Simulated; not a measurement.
# Pd4Tb4Ga4, PBE: a self-consistent calculation at fixed positions

Program: an electronic-structure code (development build), plane waves with its own PAW datasets. The cell is a known structure type with other elements put in, at an estimated volume. It was generated, and needn't be a real material.

## Input

Lengths are in Å, energies in eV and positions fractional. Keys for the starting density, mixing and convergence are left out.

```yaml
crystal:
  lattice:
    - [6.818607, 0.0, 0.0]
    - [0.0, 4.37332, 0.0]
    - [0.0, 0.0, 7.525426]
  atoms:
    - { symbol: Pd, position: [0.199, 0.25, 0.09] }
    - { symbol: Pd, position: [0.301, 0.75, 0.59] }
    - { symbol: Pd, position: [0.699, 0.25, 0.41] }
    - { symbol: Pd, position: [0.801, 0.75, 0.91] }
    - { symbol: Tb, position: [0.0, 0.25, 0.7] }
    - { symbol: Tb, position: [0.5, 0.75, 0.2] }
    - { symbol: Tb, position: [0.5, 0.25, 0.8] }
    - { symbol: Tb, position: [0.0, 0.75, 0.3] }
    - { symbol: Ga, position: [0.301, 0.25, 0.41] }
    - { symbol: Ga, position: [0.199, 0.75, 0.91] }
    - { symbol: Ga, position: [0.801, 0.25, 0.09] }
    - { symbol: Ga, position: [0.699, 0.75, 0.59] }
kpoints:
  mp_grid: { grid: [3, 4, 3], shift: [0.5, 0.0, 0.5] }
magnetization:
  spin_polarized: false
scf:
  occupations: { method: methfessel_paxton, width: 0.1759 }
  lower_state_search: "off"
hamiltonian:
  pseudopotentials: { kind: paw }
  xc: pbe
basis:
  ecutwfc: 420
```

## Result

- Free energy: -82786.2566 eV per cell, -6898.8547 eV per atom (its zero depends on the PAW datasets)
- Energy extrapolated to zero smearing: -82786.1409 eV per cell
- Valence electrons: 200
- k-points at the start of the run: 12
- Spin: not polarised

Electrons near each atom are the smooth valence density's integral over a sphere (radii in Å: Pd 1.40, Tb 1.40, Ga 1.40). The spheres may overlap, only waves up to 11 Å⁻¹ are summed, and the values aren't ionic charges.

| Atom | Electrons |
|---|---|
| Pd 1 | 17.50 |
| Pd 2 | 17.50 |
| Pd 3 | 17.50 |
| Pd 4 | 17.50 |
| Tb 5 | 16.97 |
| Tb 6 | 16.97 |
| Tb 7 | 16.97 |
| Tb 8 | 16.97 |
| Ga 9 | 12.29 |
| Ga 10 | 12.29 |
| Ga 11 | 12.29 |
| Ga 12 | 12.29 |

Long-wave Fourier components of the smooth valence density, as its integral over the cell times exp(-iG·r), in electrons:

| h k l | d, Å | Re | Im |
|---|---|---|---|
| 1 0 1 | 5.053 | 9.05 | 0.00 |
| 1 0 -1 | 5.053 | 9.05 | 0.00 |
| 0 1 1 | 3.781 | 0.69 | 0.00 |
| 0 1 -1 | 3.781 | -0.69 | 0.00 |
| 0 0 2 | 3.763 | -3.52 | 0.00 |
| 2 0 0 | 3.409 | -21.3 | 0.00 |
| 1 1 1 | 3.307 | -9.48 | 0.00 |
| 1 1 -1 | 3.307 | -9.48 | 0.00 |
| 1 -1 1 | 3.307 | 9.48 | 0.00 |
| 1 -1 -1 | 3.307 | 9.48 | 0.00 |
| 1 0 2 | 3.294 | -10.1 | 0.00 |
| 1 0 -2 | 3.294 | 10.1 | 0.00 |
| 2 0 1 | 3.106 | -3.45 | 0.00 |
| 2 0 -1 | 3.106 | 3.45 | 0.00 |

This state isn't known to be the ground state.
